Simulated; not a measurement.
# Fe2F6, PBE +U with spin-orbit coupling: a self-consistent calculation at fixed positions

Program: an electronic-structure code (development build), plane waves with its own PAW datasets. The cell is strained, with displaced atoms. It was generated, and needn't be a real material.

## Input

Lengths are in Å, energies in eV and positions fractional. Keys for the starting density, mixing and convergence are left out.

```yaml
crystal:
  lattice:
    - [4.597767, 0.078139, -0.08931]
    - [-2.360228, 1.280029, 4.290025]
    - [2.231213, -4.017895, -0.014028]
  atoms:
    - { symbol: Fe, position: [0.004805, 0.037731, 0.043389], spin: 4, spin_axis: [0.48548, -0.87424, -0.00305] }
    - { symbol: Fe, position: [0.454441, 0.491675, 0.593936], spin: 4, spin_axis: [0.48548, -0.87424, -0.00305] }
    - { symbol: F, position: [0.070365, 0.200869, 0.769075] }
    - { symbol: F, position: [0.742331, 0.272867, 0.401268] }
    - { symbol: F, position: [0.412297, 0.205565, 0.070018] }
    - { symbol: F, position: [0.891901, 0.778428, 0.256677] }
    - { symbol: F, position: [0.243485, 0.701415, 0.611911] }
    - { symbol: F, position: [0.617805, 0.740409, 0.878902] }
kpoints:
  mp_grid: { grid: [5, 4, 5], shift: [0.0, 0.0, 0.5] }
magnetization:
  noncollinear: true
  spin_orbit: true
scf:
  occupations: { method: gaussian, width: 0.0152 }
hamiltonian:
  pseudopotentials: { kind: paw_fr }
  xc: pbe
  hubbard:
    projectors: all-electron-ortho-atomic
    sites: [{ species: Fe, l: d, u_eff: 2.72 }]
basis:
  ecutwfc: 420
```

## Result

- Free energy: -13804.9778 eV per cell, -1725.6222 eV per atom (its zero depends on the PAW datasets)
- Energy extrapolated to zero smearing: -13804.9778 eV per cell
- Valence electrons: 74
- k-points at the start of the run: 100
- Spin: spinor wavefunctions
- Total spin moment of the cell: about (-0.1, -0.1, 0.0) μB

Electrons near each atom are the smooth valence density's integral over a sphere (radii in Å: Fe 1.40, F 0.96). The spheres may overlap, only waves up to 11 Å⁻¹ are summed, and the values aren't ionic charges. The spin moments are the program's own, under a smooth weight round each atom that overlaps its neighbours', so an atom can show some of a neighbour's spin and they needn't add up to the total.

| Atom | Electrons | Spin moment (x, y, z), μB |
|---|---|---|
| Fe 1 | 18.21 | 2.41, -2.26, -2.05 |
| Fe 2 | 18.33 | -2.49, 2.21, 2.04 |
| F 3 | 6.95 | 0.11, -0.12, -0.11 |
| F 4 | 6.85 | -0.02, 0.01, 0.01 |
| F 5 | 6.83 | 0.33, -0.31, -0.28 |
| F 6 | 6.81 | 0.26, -0.25, -0.23 |
| F 7 | 6.82 | -0.30, 0.27, 0.25 |
| F 8 | 7.02 | -0.41, 0.36, 0.33 |

Eigenvalues of the Hubbard occupation matrices (spin and orbital together):

- Fe 1 3d: 0.12 0.14 0.16 0.22 0.27 0.96 0.98 0.99 0.99 0.99
- Fe 2 3d: 0.13 0.15 0.16 0.21 0.26 0.97 0.98 0.99 0.99 0.99

Long-wave Fourier components of the smooth valence density, as its integral over the cell times exp(-iG·r), in electrons:

| h k l | d, Å | Re | Im |
|---|---|---|---|
| 0 1 0 | 4.253 | 1.23 | -3.44 |
| 0 0 1 | 3.881 | 2.42 | 5.48 |
| 1 0 0 | 3.819 | 1.00 | -1.77 |
| 1 -1 1 | 3.794 | -0.46 | 3.09 |
| 1 -1 0 | 3.488 | 26.1 | 4.46 |
| 0 1 -1 | 3.400 | 26.7 | 7.04 |
| 1 0 1 | 3.314 | 24.4 | -7.52 |
| 0 1 1 | 2.525 | 18.5 | -12.0 |
| 1 -2 1 | 2.512 | 11.0 | -2.67 |
| 1 1 0 | 2.458 | 18.6 | 0.79 |
| 1 0 -1 | 2.364 | 2.33 | 9.07 |
| 1 -1 2 | 2.297 | 1.54 | -10.3 |
| 2 -1 1 | 2.297 | 5.17 | -0.45 |
| 1 -2 0 | 2.201 | 6.03 | -1.51 |

This state isn't known to be the ground state.
